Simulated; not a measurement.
# Ba2H2Si6Ga2Bi4, PBE: a self-consistent calculation at fixed positions

Program: an electronic-structure code (development build), plane waves with its own PAW datasets. The cell is a stack of two films. It was generated, and needn't be a real material.

## Input

Lengths are in Å, energies in eV and positions fractional. Keys for the starting density, mixing and convergence are left out.

```yaml
crystal:
  lattice:
    - [5.584799, 0.035437, -0.052564]
    - [0.032269, 5.049401, -0.046075]
    - [-0.127069, -0.122316, 13.532851]
  atoms:
    - { symbol: Ba, position: [0.141385, 0.376157, 0.038462] }
    - { symbol: Ba, position: [0.157914, 0.897927, 0.276702] }
    - { symbol: H, position: [0.023973, 0.911665, 0.126583] }
    - { symbol: H, position: [0.02443, 0.392031, 0.366539] }
    - { symbol: Si, position: [0.595355, 0.376037, 0.204572] }
    - { symbol: Si, position: [0.592381, 0.896908, 0.436952] }
    - { symbol: Ga, position: [0.672103, 0.896289, 0.126899] }
    - { symbol: Ga, position: [0.659026, 0.390681, 0.362876] }
    - { symbol: Bi, position: [0.85698, 0.098032, 0.819908] }
    - { symbol: Bi, position: [0.070167, 0.804239, 0.573184] }
    - { symbol: Bi, position: [0.365616, 0.305761, 0.683819] }
    - { symbol: Bi, position: [0.562692, 0.599675, 0.925764] }
    - { symbol: Si, position: [0.538766, 0.768574, 0.677497] }
    - { symbol: Si, position: [0.364403, 0.095761, 0.915811] }
    - { symbol: Si, position: [0.054741, 0.623412, 0.832701] }
    - { symbol: Si, position: [0.891656, 0.302536, 0.592204] }
kpoints:
  mp_grid: { grid: [3, 4, 2], shift: [0.0, 0.5, 0.5] }
magnetization:
  spin_polarized: false
scf:
  occupations: { method: fermi_dirac }
  lower_state_search: "off"
hamiltonian:
  pseudopotentials: { kind: paw }
  xc: pbe
basis:
  ecutwfc: 420
```

## Result

- Free energy: -72889.7760 eV per cell, -4555.6110 eV per atom (its zero depends on the PAW datasets)
- Energy extrapolated to zero smearing: -72889.6537 eV per cell
- Valence electrons: 132
- k-points at the start of the run: 12
- Spin: not polarised

Electrons near each atom are the smooth valence density's integral over a sphere (radii in Å: Ba 1.40, H 0.66, Si 1.40, Ga 1.40, Bi 1.40). The spheres may overlap, only waves up to 11 Å⁻¹ are summed, and the values aren't ionic charges.

| Atom | Electrons |
|---|---|
| Ba 1 | 7.58 |
| Ba 2 | 7.38 |
| H 3 | 0.66 |
| H 4 | 0.58 |
| Si 5 | 3.27 |
| Si 6 | 2.87 |
| Ga 7 | 11.80 |
| Ga 8 | 12.04 |
| Bi 9 | 12.88 |
| Bi 10 | 12.84 |
| Bi 11 | 12.90 |
| Bi 12 | 12.94 |
| Si 13 | 3.08 |
| Si 14 | 3.30 |
| Si 15 | 3.12 |
| Si 16 | 3.00 |

Long-wave Fourier components of the smooth valence density, as its integral over the cell times exp(-iG·r), in electrons:

| h k l | d, Å | Re | Im |
|---|---|---|---|
| 0 0 1 | 13.529 | 6.33 | 13.0 |
| 0 0 2 | 6.765 | -5.18 | -0.03 |
| 1 0 0 | 5.584 | -6.71 | 10.5 |
| 1 0 -1 | 5.196 | -18.3 | 3.00 |
| 1 0 1 | 5.128 | 0.96 | 12.8 |
| 0 1 0 | 5.048 | 0.69 | -0.85 |
| 0 1 -1 | 4.758 | -6.48 | 2.53 |
| 0 1 1 | 4.702 | 7.62 | 0.68 |
| 0 0 3 | 4.510 | 5.88 | 5.82 |
| 1 0 -2 | 4.346 | 17.8 | 4.35 |
| 1 0 2 | 4.267 | -13.4 | -7.97 |
| 0 1 -2 | 4.081 | -18.0 | 25.5 |
| 0 1 2 | 4.011 | 0.88 | 0.73 |
| 1 1 0 | 3.768 | 14.2 | 7.85 |

This state isn't known to be the ground state.
